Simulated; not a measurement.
# Pt4Mg2Pb2, r2SCAN: a self-consistent calculation at fixed positions

Program: an electronic-structure code (development build), plane waves with its own PAW datasets. The cell is a known structure type with other elements put in, at an estimated volume. It was generated, and needn't be a real material.

## Input

Lengths are in Å, energies in eV and positions fractional. Keys for the starting density, mixing and convergence are left out.

```yaml
crystal:
  lattice:
    - [4.921646, 0.0, 0.0]
    - [-2.460823, 4.26227, 0.0]
    - [0.0, 0.0, 9.796098]
  atoms:
    - { symbol: Pt, position: [0.3333, 0.6667, 0.5808] }
    - { symbol: Pt, position: [0.6666, 0.3333, 0.0808] }
    - { symbol: Pt, position: [0.3333, 0.6667, 0.9192] }
    - { symbol: Pt, position: [0.6667, 0.3334, 0.4192] }
    - { symbol: Mg, position: [0.0, 0.0, 0.25] }
    - { symbol: Mg, position: [0.0, 0.0, 0.75] }
    - { symbol: Pb, position: [0.3333, 0.6667, 0.25] }
    - { symbol: Pb, position: [0.6666, 0.3333, 0.75] }
kpoints:
  mp_grid: { grid: [4, 4, 2], shift: [0.0, 0.0, 0.0] }
magnetization:
  spin_polarized: false
scf:
  occupations: { method: fermi_dirac }
  lower_state_search: "off"
hamiltonian:
  pseudopotentials: { kind: paw }
  xc: r2scan
basis:
  ecutwfc: 500
```

## Result

- Free energy: -77837.7599 eV per cell, -9729.7200 eV per atom (its zero depends on the PAW datasets)
- Energy extrapolated to zero smearing: -77837.7017 eV per cell
- Valence electrons: 120
- k-points at the start of the run: 20
- Spin: not polarised

Electrons near each atom are the smooth valence density's integral over a sphere (radii in Å: Pt 1.40, Mg 1.40, Pb 1.40). The spheres may overlap, only waves up to 11 Å⁻¹ are summed, and the values aren't ionic charges.

| Atom | Electrons |
|---|---|
| Pt 1 | 16.65 |
| Pt 2 | 16.65 |
| Pt 3 | 16.65 |
| Pt 4 | 16.65 |
| Mg 5 | 8.73 |
| Mg 6 | 8.73 |
| Pb 7 | 11.97 |
| Pb 8 | 11.97 |

Long-wave Fourier components of the smooth valence density, as its integral over the cell times exp(-iG·r), in electrons:

| h k l | d, Å | Re | Im |
|---|---|---|---|
| 0 0 2 | 4.898 | -6.88 | 0.00 |
| 1 0 0 | 4.262 | -21.8 | -0.01 |
| 1 -1 0 | 4.262 | -21.8 | -0.01 |
| 0 1 0 | 4.262 | -21.8 | 0.00 |
| 1 0 1 | 3.908 | 6.20 | -0.01 |
| 1 0 -1 | 3.908 | -6.21 | 0.00 |
| 1 -1 1 | 3.908 | -6.21 | 0.00 |
| 1 -1 -1 | 3.908 | 6.21 | 0.00 |
| 0 1 1 | 3.908 | -6.20 | 0.00 |
| 0 1 -1 | 3.908 | 6.21 | -0.01 |
| 1 0 2 | 3.215 | -18.5 | 0.01 |
| 1 0 -2 | 3.215 | -18.5 | 0.00 |
| 1 -1 2 | 3.215 | -18.5 | 0.00 |
| 1 -1 -2 | 3.215 | -18.5 | 0.00 |

This state isn't known to be the ground state.
